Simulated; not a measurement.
# CsSbF6, a composed functional: a self-consistent calculation at fixed positions

Program: an electronic-structure code (development build), plane waves with its own PAW datasets. The cell is a known structure type with other elements put in, at an estimated volume, with no exact symmetry. It was generated, and needn't be a real material.

## Input

Lengths are in Å, energies in eV and positions fractional. Keys for the starting density, mixing and convergence are left out.

```yaml
crystal:
  lattice:
    - [3.98609275, 2.33028289, 2.6907146]
    - [-4.13518249, 2.3842909, 2.85993315]
    - [-0.02777248, -4.57229557, 2.65743293]
  atoms:
    - { symbol: Cs, position: [0.515324, 0.517423, 0.50684] }
    - { symbol: Sb, position: [0.012226, 0.019565, 0.990721] }
    - { symbol: F, position: [0.175202, 0.285924, 0.912089] }
    - { symbol: F, position: [0.917575, 0.205921, 0.323775] }
    - { symbol: F, position: [0.294445, 0.901433, 0.200384] }
    - { symbol: F, position: [0.780832, 0.73447, 0.107882] }
    - { symbol: F, position: [0.076362, 0.801085, 0.724075] }
    - { symbol: F, position: [0.733312, 0.097105, 0.82764] }
kpoints:
  mp_grid: { grid: [4, 4, 4], shift: [0.0, 0.0, 0.5] }
magnetization:
  spin_polarized: false
scf:
  occupations: { method: fermi_dirac }
  lower_state_search: "off"
hamiltonian:
  pseudopotentials: { kind: paw }
  xc:
    exchange: { pbe: { weight: 1.0, kappa: 1.211, mu: 0.2727 } }
    correlation: lyp
basis:
  ecutwfc: 420
```

## Result

- Free energy: -17159.0708 eV per cell, -2144.8838 eV per atom (its zero depends on the PAW datasets)
- Energy extrapolated to zero smearing: -17159.0708 eV per cell
- Valence electrons: 66
- k-points at the start of the run: 32
- Spin: not polarised

Electrons near each atom are the smooth valence density's integral over a sphere (radii in Å: Cs 1.40, Sb 1.40, F 0.96). The spheres may overlap, only waves up to 11 Å⁻¹ are summed, and the values aren't ionic charges.

| Atom | Electrons |
|---|---|
| Cs 1 | 6.68 |
| Sb 2 | 14.56 |
| F 3 | 6.83 |
| F 4 | 6.67 |
| F 5 | 6.70 |
| F 6 | 6.67 |
| F 7 | 6.77 |
| F 8 | 6.85 |

Long-wave Fourier components of the smooth valence density, as its integral over the cell times exp(-iG·r), in electrons:

| h k l | d, Å | Re | Im |
|---|---|---|---|
| 0 1 0 | 5.489 | 18.2 | -0.61 |
| 1 0 0 | 5.259 | 19.0 | 0.79 |
| 0 0 1 | 5.205 | 17.4 | 0.27 |
| 1 -1 0 | 4.058 | 14.5 | 3.45 |
| 0 1 -1 | 4.035 | 13.6 | -0.98 |
| 1 0 -1 | 3.992 | 12.8 | -3.71 |
| 1 1 0 | 3.582 | 15.2 | -4.06 |
| 0 1 1 | 3.563 | 17.1 | -0.65 |
| 1 0 1 | 3.463 | 13.7 | 1.71 |
| 1 1 -1 | 3.230 | 11.5 | -2.40 |
| 1 -1 -1 | 3.227 | 10.8 | 0.71 |
| 1 -1 1 | 3.173 | 11.5 | 2.37 |
| 0 2 0 | 2.744 | -4.68 | -0.82 |
| 1 1 1 | 2.733 | -17.8 | 2.00 |

This state isn't known to be the ground state.
